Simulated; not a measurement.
# Si4S4, r2SCAN: a self-consistent calculation at fixed positions

Program: an electronic-structure code (development build), plane waves with its own PAW datasets. The cell is a known structure type with other elements put in, at an estimated volume. It was generated, and needn't be a real material.

## Input

Lengths are in Å, energies in eV and positions fractional. Keys for the starting density, mixing and convergence are left out.

```yaml
crystal:
  lattice:
    - [1.785712, 3.092941, 0.0]
    - [-1.785712, 3.092941, 0.0]
    - [0.0, 0.0, 15.189289]
  atoms:
    - { symbol: Si, position: [0.0, 0.0, 0.075] }
    - { symbol: Si, position: [0.0, 0.0, 0.925] }
    - { symbol: S, position: [0.3333, 0.3334, 0.65] }
    - { symbol: S, position: [0.3334, 0.3333, 0.35] }
    - { symbol: S, position: [0.6667, 0.6666, 0.15] }
    - { symbol: S, position: [0.6666, 0.6667, 0.85] }
    - { symbol: Si, position: [0.6667, 0.6666, 0.575] }
    - { symbol: Si, position: [0.6666, 0.6667, 0.425] }
kpoints:
  mp_grid: { grid: [6, 6, 2], shift: [0.0, 0.0, 0.0] }
magnetization:
  spin_polarized: false
scf:
  occupations: { method: fermi_dirac }
  lower_state_search: "off"
hamiltonian:
  pseudopotentials: { kind: paw }
  xc: r2scan
basis:
  ecutwfc: 500
```

## Result

- Free energy: -6178.5925 eV per cell, -772.3241 eV per atom (its zero depends on the PAW datasets)
- Energy extrapolated to zero smearing: -6178.5094 eV per cell
- Valence electrons: 40
- k-points at the start of the run: 26
- Spin: not polarised

Electrons near each atom are the smooth valence density's integral over a sphere (radii in Å: Si 1.40, S 1.32). The spheres may overlap, only waves up to 11 Å⁻¹ are summed, and the values aren't ionic charges.

| Atom | Electrons |
|---|---|
| Si 1 | 3.36 |
| Si 2 | 3.36 |
| S 3 | 5.35 |
| S 4 | 5.35 |
| S 5 | 5.35 |
| S 6 | 5.35 |
| Si 7 | 3.36 |
| Si 8 | 3.36 |

Long-wave Fourier components of the smooth valence density, as the integral over the cell of the density times exp(-iG·r), in electrons:

| h k l | d, Å | Re | Im |
|---|---|---|---|
| 0 0 2 | 7.595 | 1.13 | 0.00 |
| 0 0 4 | 3.797 | -13.0 | 0.00 |
| 0 1 0 | 3.093 | -4.37 | 1.84 |
| 1 0 0 | 3.093 | -4.37 | 1.84 |
| 1 1 0 | 3.093 | -4.37 | -1.84 |
| 0 1 1 | 3.031 | 2.69 | 3.76 |
| 0 1 -1 | 3.031 | 2.69 | 3.76 |
| 1 0 1 | 3.031 | 2.69 | 3.76 |
| 1 0 -1 | 3.031 | 2.69 | 3.76 |
| 1 1 1 | 3.031 | 2.69 | -3.77 |
| 1 1 -1 | 3.031 | 2.69 | -3.77 |
| 0 1 2 | 2.865 | 2.02 | 0.88 |
| 0 1 -2 | 2.865 | 2.02 | 0.88 |
| 1 0 2 | 2.865 | 2.02 | 0.88 |

This state isn't known to be the ground state.
